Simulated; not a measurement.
# C4O4B, revPBE: a self-consistent calculation at fixed positions

Program: an electronic-structure code (development build), plane waves with its own PAW datasets. The cell is a crystal's, with a point defect. It was generated, and needn't be a real material.

## Input

Lengths are in Å, energies in eV and positions fractional. Keys for the starting density, mixing and convergence are left out.

```yaml
crystal:
  lattice:
    - [-3.865822, 0.03673, -0.01059]
    - [0.01059, 0.00349, 3.718895]
    - [-1.964346, 3.799551, 1.857642]
  atoms:
    - { symbol: C, position: [0.020852, 0.014559, 0.993164] }
    - { symbol: C, position: [0.512131, 0.519926, 0.995365] }
    - { symbol: C, position: [0.251597, 0.75514, 0.515961] }
    - { symbol: C, position: [0.743604, 0.23951, 0.521529] }
    - { symbol: O, position: [0.262038, 0.24793, 0.493507] }
    - { symbol: O, position: [0.746217, 0.743556, 0.509212] }
    - { symbol: O, position: [0.99031, 0.505823, 0.003876] }
    - { symbol: O, position: [0.495944, 0.978046, 0.006204] }
    - { symbol: B, position: [0.63375, 0.679103, 0.271159] }
kpoints:
  mp_grid: { grid: [5, 5, 5], shift: [0.5, 0.5, 0.0] }
magnetization:
  spin_polarized: false
scf:
  occupations: { method: fermi_dirac, width: 0.0667 }
  lower_state_search: "off"
hamiltonian:
  pseudopotentials: { kind: paw }
  xc: revpbe
basis:
  ecutwfc: 420
```

## Result

- Free energy: -3403.7504 eV per cell, -378.1945 eV per atom (its zero depends on the PAW datasets)
- Energy extrapolated to zero smearing: -3403.7266 eV per cell
- Valence electrons: 43
- k-points at the start of the run: 63
- Spin: not polarised

Electrons near each atom are the smooth valence density's integral over a sphere (radii in Å: C 1.06, O 0.95, B 1.15). The spheres may overlap, only waves up to 11 Å⁻¹ are summed, and the values aren't ionic charges.

| Atom | Electrons |
|---|---|
| C 1 | 3.72 |
| C 2 | 3.60 |
| C 3 | 3.79 |
| C 4 | 3.59 |
| O 5 | 5.64 |
| O 6 | 5.81 |
| O 7 | 5.65 |
| O 8 | 5.73 |
| B 9 | 5.17 |

Long-wave Fourier components of the smooth valence density, as its integral over the cell times exp(-iG·r), in electrons:

| h k l | d, Å | Re | Im |
|---|---|---|---|
| 0 0 1 | 3.779 | -0.23 | -1.18 |
| 1 0 1 | 3.468 | 1.40 | 1.04 |
| 1 0 0 | 3.415 | -1.59 | 1.19 |
| 0 1 1 | 3.339 | 1.04 | 1.22 |
| 0 1 0 | 3.334 | -0.57 | 2.24 |
| 1 -1 0 | 2.687 | 1.14 | 0.01 |
| 1 1 1 | 2.672 | -1.00 | -0.23 |
| 1 -1 1 | 2.203 | -7.46 | -0.32 |
| 1 1 2 | 2.197 | -7.16 | -0.32 |
| 1 -1 -1 | 2.178 | -7.94 | 0.91 |
| 1 1 0 | 2.167 | -7.93 | -1.60 |
| 1 0 2 | 2.129 | 0.68 | -0.50 |
| 1 0 -1 | 2.092 | 0.29 | -0.52 |
| 0 1 2 | 2.088 | 0.65 | -0.09 |

This state isn't known to be the ground state.
